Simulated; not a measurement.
# Ca7N2Tl3, PBE: a self-consistent calculation at fixed positions

Program: an electronic-structure code (development build), plane waves with its own PAW datasets. The cell is disordered. It was generated, and needn't be a real material.

## Input

Lengths are in Å, energies in eV and positions fractional. Keys for the starting density, mixing and convergence are left out.

```yaml
crystal:
  lattice:
    - [7.01814, 1.481186, 0.736415]
    - [0.916651, 5.551107, -0.850518]
    - [-0.604228, 0.491311, 8.062346]
  atoms:
    - { symbol: Ca, position: [0.94306, 0.704427, 0.883176] }
    - { symbol: "N", position: [0.772879, 0.571649, 0.151972] }
    - { symbol: "N", position: [0.257004, 0.717524, 0.034529] }
    - { symbol: Ca, position: [0.035166, 0.764447, 0.500187] }
    - { symbol: Ca, position: [0.154058, 0.378449, 0.164365] }
    - { symbol: Ca, position: [0.772878, 0.026835, 0.22539] }
    - { symbol: Ca, position: [0.386522, 0.933633, 0.368276] }
    - { symbol: Tl, position: [0.333839, 0.712561, 0.744116] }
    - { symbol: Tl, position: [0.629038, 0.902034, 0.660515] }
    - { symbol: Tl, position: [0.239952, 0.231295, 0.716824] }
    - { symbol: Ca, position: [0.724219, 0.350422, 0.57171] }
    - { symbol: Ca, position: [0.562381, 0.318258, 0.941277] }
kpoints:
  mp_grid: { grid: [3, 4, 3], shift: [0.0, 0.5, 0.5] }
magnetization:
  spin_polarized: false
scf:
  occupations: { method: fermi_dirac }
  lower_state_search: "off"
hamiltonian:
  pseudopotentials: { kind: paw }
  xc: pbe
basis:
  ecutwfc: 420
```

## Result

- Free energy: -47814.3128 eV per cell, -3984.5261 eV per atom (its zero depends on the PAW datasets)
- Energy extrapolated to zero smearing: -47814.2113 eV per cell
- Valence electrons: 119
- k-points at the start of the run: 18
- Spin: not polarised

Electrons near each atom are the smooth valence density's integral over a sphere (radii in Å: Ca 1.40, N 1.02, Tl 1.40). The spheres may overlap, only waves up to 11 Å⁻¹ are summed, and the values aren't ionic charges.

| Atom | Electrons |
|---|---|
| Ca 1 | 8.58 |
| N 2 | 4.44 |
| N 3 | 4.49 |
| Ca 4 | 8.57 |
| Ca 5 | 8.46 |
| Ca 6 | 8.50 |
| Ca 7 | 8.45 |
| Tl 8 | 11.55 |
| Tl 9 | 11.66 |
| Tl 10 | 11.49 |
| Ca 11 | 8.53 |
| Ca 12 | 8.54 |

Long-wave Fourier components of the smooth valence density, as its integral over the cell times exp(-iG·r), in electrons:

| h k l | d, Å | Re | Im |
|---|---|---|---|
| 0 0 1 | 8.031 | -3.70 | 18.3 |
| 1 0 0 | 6.753 | -5.59 | -4.15 |
| 1 0 1 | 5.390 | 10.3 | -12.4 |
| 0 1 0 | 5.306 | 2.01 | 10.7 |
| 1 1 0 | 5.130 | -6.73 | 11.6 |
| 1 0 -1 | 4.973 | -4.71 | 7.15 |
| 0 1 -1 | 4.702 | -9.76 | -0.82 |
| 1 1 -1 | 4.440 | 2.96 | 8.15 |
| 1 1 1 | 4.215 | 0.69 | 10.1 |
| 0 1 1 | 4.196 | -19.5 | -6.13 |
| 0 0 2 | 4.016 | -12.0 | -13.5 |
| 1 -1 0 | 3.607 | -11.2 | -2.15 |
| 1 0 2 | 3.582 | 11.4 | 7.63 |
| 1 -1 1 | 3.459 | 9.72 | 2.53 |

This state isn't known to be the ground state.
